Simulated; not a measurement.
# H6Ga6B, PBE: a self-consistent calculation at fixed positions

Program: an electronic-structure code (development build), plane waves with its own PAW datasets. The cell is a known structure type with other elements put in, then strained and with its atoms displaced. It was generated, and needn't be a real material.

## Input

Lengths are in Å, energies in eV and positions fractional. Keys for the starting density, mixing and convergence are left out.

```yaml
crystal:
  lattice:
    - [0.058109, 0.026914, 4.459381]
    - [3.855304, -3.916726, 2.255455]
    - [3.917492, 4.03448, -2.157648]
  atoms:
    - { symbol: H, position: [0.502776, 0.775308, 0.76432] }
    - { symbol: H, position: [0.529892, 0.225617, 0.263272] }
    - { symbol: Ga, position: [0.361238, 0.148231, 0.827736] }
    - { symbol: Ga, position: [0.656017, 0.818586, 0.154585] }
    - { symbol: Ga, position: [0.028641, 0.339264, 0.343649] }
    - { symbol: Ga, position: [0.982464, 0.70907, 0.671125] }
    - { symbol: B, position: [0.987986, 0.003611, 0.994358] }
    - { symbol: Ga, position: [0.344748, 0.66232, 0.375364] }
    - { symbol: Ga, position: [0.67666, 0.338438, 0.645942] }
    - { symbol: H, position: [0.485864, 0.005904, 0.490762] }
    - { symbol: H, position: [0.985763, 0.991039, 0.509341] }
    - { symbol: H, position: [0.515928, 0.487929, 0.002777] }
    - { symbol: H, position: [0.015433, 0.488608, 0.983946] }
kpoints:
  mp_grid: { grid: [5, 4, 3], shift: [0.0, 0.0, 0.5] }
magnetization:
  spin_polarized: false
scf:
  occupations: { method: fermi_dirac }
  lower_state_search: "off"
hamiltonian:
  pseudopotentials: { kind: paw }
  xc: pbe
basis:
  ecutwfc: 420
```

## Result

- Free energy: -22939.7404 eV per cell, -1764.5954 eV per atom (its zero depends on the PAW datasets)
- Energy extrapolated to zero smearing: -22939.6758 eV per cell
- Valence electrons: 87
- k-points at the start of the run: 31
- Spin: not polarised

Electrons near each atom are the smooth valence density's integral over a sphere (radii in Å: H 0.66, Ga 1.40, B 1.15). The spheres may overlap, only waves up to 11 Å⁻¹ are summed, and the values aren't ionic charges.

| Atom | Electrons |
|---|---|
| H 1 | 0.59 |
| H 2 | 0.56 |
| Ga 3 | 11.98 |
| Ga 4 | 11.92 |
| Ga 5 | 11.88 |
| Ga 6 | 11.94 |
| B 7 | 2.29 |
| Ga 8 | 12.06 |
| Ga 9 | 12.03 |
| H 10 | 0.58 |
| H 11 | 0.57 |
| H 12 | 0.54 |
| H 13 | 0.55 |

Long-wave Fourier components of the smooth valence density, as its integral over the cell times exp(-iG·r), in electrons:

| h k l | d, Å | Re | Im |
|---|---|---|---|
| 0 0 1 | 5.650 | -12.7 | 2.37 |
| 0 1 0 | 5.483 | -6.75 | 2.44 |
| 0 1 -1 | 3.987 | 4.90 | -3.06 |
| 1 0 0 | 3.910 | -2.05 | 0.95 |
| 1 1 0 | 3.910 | -8.74 | -0.25 |
| 0 1 1 | 3.884 | 25.8 | 4.15 |
| 1 1 -1 | 3.873 | -1.94 | -2.78 |
| 1 0 -1 | 3.825 | -6.32 | 2.01 |
| 1 0 1 | 2.827 | -8.77 | 1.92 |
| 0 0 2 | 2.825 | -16.0 | 0.57 |
| 1 1 1 | 2.808 | -27.0 | 2.05 |
| 1 1 -2 | 2.767 | 0.37 | 0.47 |
| 1 2 -1 | 2.757 | -0.81 | 2.76 |
| 1 -1 0 | 2.753 | -5.27 | -0.97 |

This state isn't known to be the ground state.
